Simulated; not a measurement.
# Au16Lu16, r2SCAN: a self-consistent calculation at fixed positions

Program: an electronic-structure code (development build), plane waves with its own PAW datasets. The cell is disordered. It was generated, and needn't be a real material.

## Input

Lengths are in Å, energies in eV and positions fractional. Keys for the starting density, mixing and convergence are left out.

```yaml
crystal:
  lattice:
    - [9.306854, 1.318999, 2.128167]
    - [-0.834333, 8.54844, 0.118155]
    - [-0.126336, 1.372858, 9.327677]
  atoms:
    - { symbol: Au, position: [0.356901, 0.364745, 0.517599] }
    - { symbol: Au, position: [0.842395, 0.727997, 0.5221] }
    - { symbol: Au, position: [0.565692, 0.737951, 0.196557] }
    - { symbol: Au, position: [0.409706, 0.497996, 0.213842] }
    - { symbol: Au, position: [0.352779, 0.262607, 0.000709] }
    - { symbol: Au, position: [0.688742, 0.106803, 0.599103] }
    - { symbol: Au, position: [0.112566, 0.405913, 0.995838] }
    - { symbol: Au, position: [0.55647, 0.848794, 0.74509] }
    - { symbol: Au, position: [0.729523, 0.74283, 0.940193] }
    - { symbol: Au, position: [0.165945, 0.680302, 0.196368] }
    - { symbol: Au, position: [0.520228, 0.313833, 0.743376] }
    - { symbol: Au, position: [0.634659, 0.033579, 0.898886] }
    - { symbol: Au, position: [0.258457, 0.797181, 0.71201] }
    - { symbol: Au, position: [0.421631, 0.087027, 0.635651] }
    - { symbol: Au, position: [0.881209, 0.808007, 0.240753] }
    - { symbol: Au, position: [0.511775, 0.598864, 0.610993] }
    - { symbol: Lu, position: [0.383852, 0.594868, 0.918044] }
    - { symbol: Lu, position: [0.098023, 0.500743, 0.694006] }
    - { symbol: Lu, position: [0.204399, 0.039671, 0.488911] }
    - { symbol: Lu, position: [0.604525, 0.892658, 0.43123] }
    - { symbol: Lu, position: [0.674151, 0.415423, 0.947792] }
    - { symbol: Lu, position: [0.113052, 0.38844, 0.386764] }
    - { symbol: Lu, position: [0.312167, 0.699012, 0.42827] }
    - { symbol: Lu, position: [0.920605, 0.014226, 0.735208] }
    - { symbol: Lu, position: [0.510698, 0.181397, 0.224328] }
    - { symbol: Lu, position: [0.022678, 0.730602, 0.957737] }
    - { symbol: Lu, position: [0.817362, 0.39435, 0.614298] }
    - { symbol: Lu, position: [0.642697, 0.447925, 0.36127] }
    - { symbol: Lu, position: [0.82662, 0.102897, 0.067963] }
    - { symbol: Lu, position: [0.362437, 0.92473, 0.060031] }
    - { symbol: Lu, position: [0.171663, 0.122851, 0.856486] }
    - { symbol: Lu, position: [0.093938, 0.118604, 0.200071] }
kpoints:
  mp_grid: { grid: [2, 2, 2], shift: [0.5, 0.0, 0.5] }
magnetization:
  spin_polarized: false
scf:
  occupations: { method: methfessel_paxton, width: 0.1916 }
  lower_state_search: "off"
hamiltonian:
  pseudopotentials: { kind: paw }
  xc: r2scan
basis:
  ecutwfc: 500
```

## Result

- Free energy: -446520.7035 eV per cell, -13953.7720 eV per atom (its zero depends on the PAW datasets)
- Energy extrapolated to zero smearing: -446520.6953 eV per cell
- Valence electrons: 704
- k-points at the start of the run: 4
- Spin: not polarised

Electrons near each atom are the smooth valence density's integral over a sphere (radii in Å: Au 1.40, Lu 1.40). The spheres may overlap, only waves up to 11 Å⁻¹ are summed, and the values aren't ionic charges.

| Atom | Electrons |
|---|---|
| Au 1 | 18.07 |
| Au 2 | 17.84 |
| Au 3 | 18.09 |
| Au 4 | 18.13 |
| Au 5 | 18.16 |
| Au 6 | 18.15 |
| Au 7 | 18.02 |
| Au 8 | 18.17 |
| Au 9 | 18.02 |
| Au 10 | 17.98 |
| Au 11 | 18.17 |
| Au 12 | 18.12 |
| Au 13 | 18.00 |
| Au 14 | 18.24 |
| Au 15 | 17.93 |
| Au 16 | 18.08 |
| Lu 17 | 22.95 |
| Lu 18 | 22.83 |
| Lu 19 | 22.94 |
| Lu 20 | 22.94 |
| Lu 21 | 22.85 |
| Lu 22 | 22.92 |
| Lu 23 | 22.99 |
| Lu 24 | 22.87 |
| Lu 25 | 22.91 |
| Lu 26 | 22.88 |
| Lu 27 | 22.94 |
| Lu 28 | 22.80 |
| Lu 29 | 22.89 |
| Lu 30 | 22.92 |
| Lu 31 | 22.93 |
| Lu 32 | 22.95 |

Long-wave Fourier components of the smooth valence density, as its integral over the cell times exp(-iG·r), in electrons:

| h k l | d, Å | Re | Im |
|---|---|---|---|
| 1 0 0 | 9.389 | -68.5 | -35.1 |
| 0 0 1 | 9.077 | 10.1 | 27.1 |
| 0 1 0 | 8.479 | 5.14 | 5.53 |
| 1 0 1 | 7.395 | -0.57 | -0.40 |
| 0 1 1 | 6.734 | 34.5 | 10.2 |
| 1 1 0 | 6.324 | 3.31 | 20.0 |
| 1 -1 0 | 6.262 | 18.5 | 23.1 |
| 1 1 1 | 5.981 | 17.4 | 22.6 |
| 1 0 -1 | 5.906 | 35.6 | -6.93 |
| 0 1 -1 | 5.770 | 10.5 | -13.1 |
| 1 -1 1 | 5.239 | 20.3 | -31.7 |
| 1 -1 -1 | 5.074 | 11.0 | 26.6 |
| 2 0 0 | 4.695 | -5.81 | -46.4 |
| 1 1 -1 | 4.646 | 15.8 | 23.3 |

This state isn't known to be the ground state.
